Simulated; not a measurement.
# Mn2S2, r2SCAN0: a self-consistent calculation at fixed positions

Program: an electronic-structure code (development build), plane waves with its own PAW datasets. The cell is a known structure type with other elements put in, at an estimated volume. It was generated, and needn't be a real material.

## Input

Lengths are in Å, energies in eV and positions fractional. Keys for the starting density, mixing and convergence are left out.

```yaml
crystal:
  lattice:
    - [3.457149, 0.0, 0.0]
    - [-1.728575, 2.993983, 0.0]
    - [0.0, 0.0, 5.769268]
  atoms:
    - { symbol: Mn, position: [0.0, 0.0, 0.0], spin: 4.5 }
    - { symbol: Mn, position: [0.0, 0.0, 0.5], spin: 4.5 }
    - { symbol: S, position: [0.33333, 0.66667, 0.25] }
    - { symbol: S, position: [0.66666, 0.33333, 0.75] }
kpoints:
  mp_grid: { grid: [6, 6, 3], shift: [0, 0, 0] }
magnetization:
  spin_polarized: true
scf:
  occupations: { method: fermi_dirac }
hamiltonian:
  pseudopotentials: { kind: paw }
  xc: r2scan0
basis:
  ecutwfc: 500
```

## Result

- Free energy: -9621.3551 eV per cell, -2405.3388 eV per atom (its zero depends on the PAW datasets)
- Energy extrapolated to zero smearing: -9621.3551 eV per cell
- Valence electrons: 42
- k-points at the start of the run: 14
- Spin: collinear
- Total spin moment of the cell: about 0.0 μB

Electrons near each atom are the smooth valence density's integral over a sphere (radii in Å: Mn 1.40, S 1.32). The spheres may overlap, only waves up to 11 Å⁻¹ are summed, and the values aren't ionic charges. The spin moments are the program's own, from other spheres that don't overlap.

| Atom | Electrons | Spin moment, μB |
|---|---|---|
| Mn 1 | 14.31 | -4.27 |
| Mn 2 | 14.31 | 4.27 |
| S 3 | 5.70 | 0.00 |
| S 4 | 5.70 | 0.00 |

Long-wave Fourier components of the smooth valence density, as its integral over the cell times exp(-iG·r), in electrons:

| h k l | d, Å | Re | Im |
|---|---|---|---|
| 1 0 0 | 2.994 | 18.0 | 0.00 |
| 1 -1 0 | 2.994 | 18.0 | 0.00 |
| 0 1 0 | 2.994 | 18.0 | 0.00 |
| 0 0 2 | 2.885 | 15.2 | 0.00 |
| 0 1 1 | 2.657 | 3.68 | 0.00 |
| 0 1 -1 | 2.657 | -3.68 | 0.00 |
| 1 0 1 | 2.657 | -3.68 | 0.00 |
| 1 0 -1 | 2.657 | 3.68 | 0.00 |
| 1 -1 1 | 2.657 | 3.68 | 0.00 |
| 1 -1 -1 | 2.657 | -3.68 | 0.00 |
| 0 1 2 | 2.077 | 16.7 | 0.00 |
| 0 1 -2 | 2.077 | 16.7 | 0.00 |
| 1 0 2 | 2.077 | 16.7 | 0.00 |
| 1 0 -2 | 2.077 | 16.7 | 0.00 |

This state isn't known to be the ground state.
